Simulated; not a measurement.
# Ba3In2O6, a composed functional: a self-consistent calculation at fixed positions

Program: an electronic-structure code (development build), plane waves with its own PAW datasets. The cell is strained, with displaced atoms. It was generated, and needn't be a real material.

## Input

Lengths are in Å, energies in eV and positions fractional. Keys for the starting density, mixing and convergence are left out.

```yaml
crystal:
  lattice:
    - [0.038026, 4.134698, 0.011172]
    - [4.17858, 0.038026, 0.07112]
    - [1.923963, 2.057405, -10.78405]
  atoms:
    - { symbol: Ba, position: [0.492143, 0.522196, 0.007321] }
    - { symbol: Ba, position: [0.297256, 0.335614, 0.378575] }
    - { symbol: Ba, position: [0.615897, 0.659337, 0.639308] }
    - { symbol: In, position: [0.084657, 0.062755, 0.801083] }
    - { symbol: In, position: [0.892314, 0.956397, 0.200549] }
    - { symbol: O, position: [0.612369, 0.0821, 0.832269] }
    - { symbol: O, position: [0.099374, 0.611192, 0.830487] }
    - { symbol: O, position: [0.410895, 0.845614, 0.174059] }
    - { symbol: O, position: [0.911534, 0.446061, 0.152899] }
    - { symbol: O, position: [0.182119, 0.207837, 0.612593] }
    - { symbol: O, position: [0.802786, 0.820643, 0.3774] }
kpoints:
  mp_grid: { grid: [5, 4, 2], shift: [0.5, 0.5, 0.0] }
magnetization:
  spin_polarized: false
scf:
  occupations: { method: fermi_dirac }
  lower_state_search: "off"
hamiltonian:
  pseudopotentials: { kind: paw }
  xc: { exchange: slater, correlation: vwn5 }
basis:
  ecutwfc: 420
```

## Result

- Free energy: -31595.9404 eV per cell, -2872.3582 eV per atom (its zero depends on the PAW datasets)
- Energy extrapolated to zero smearing: -31595.9403 eV per cell
- Valence electrons: 92
- k-points at the start of the run: 20
- Spin: not polarised

Electrons near each atom are the smooth valence density's integral over a sphere (radii in Å: Ba 1.40, In 1.40, O 0.95). The spheres may overlap, only waves up to 11 Å⁻¹ are summed, and the values aren't ionic charges.

| Atom | Electrons |
|---|---|
| Ba 1 | 7.47 |
| Ba 2 | 7.37 |
| Ba 3 | 7.38 |
| In 4 | 12.23 |
| In 5 | 11.99 |
| O 6 | 5.67 |
| O 7 | 5.70 |
| O 8 | 5.63 |
| O 9 | 5.64 |
| O 10 | 5.61 |
| O 11 | 5.63 |

Long-wave Fourier components of the smooth valence density, as its integral over the cell times exp(-iG·r), in electrons:

| h k l | d, Å | Re | Im |
|---|---|---|---|
| 0 0 1 | 10.820 | 7.54 | 0.17 |
| 0 0 2 | 5.410 | -21.3 | -0.55 |
| 0 1 0 | 4.127 | 8.60 | 2.69 |
| 0 1 1 | 4.075 | 7.47 | 3.34 |
| 1 0 0 | 4.064 | 8.35 | -0.21 |
| 1 0 1 | 4.057 | 10.5 | 1.73 |
| 0 1 -1 | 3.669 | -7.73 | 1.72 |
| 0 0 3 | 3.607 | -16.3 | -2.02 |
| 1 0 -1 | 3.595 | -9.06 | 1.93 |
| 1 0 2 | 3.579 | -10.5 | 0.29 |
| 0 1 2 | 3.562 | -14.4 | 1.55 |
| 0 1 -2 | 3.058 | -16.3 | -5.66 |
| 1 0 -2 | 2.997 | -14.1 | -3.08 |
| 1 0 3 | 2.982 | -15.4 | -1.87 |

This state isn't known to be the ground state.
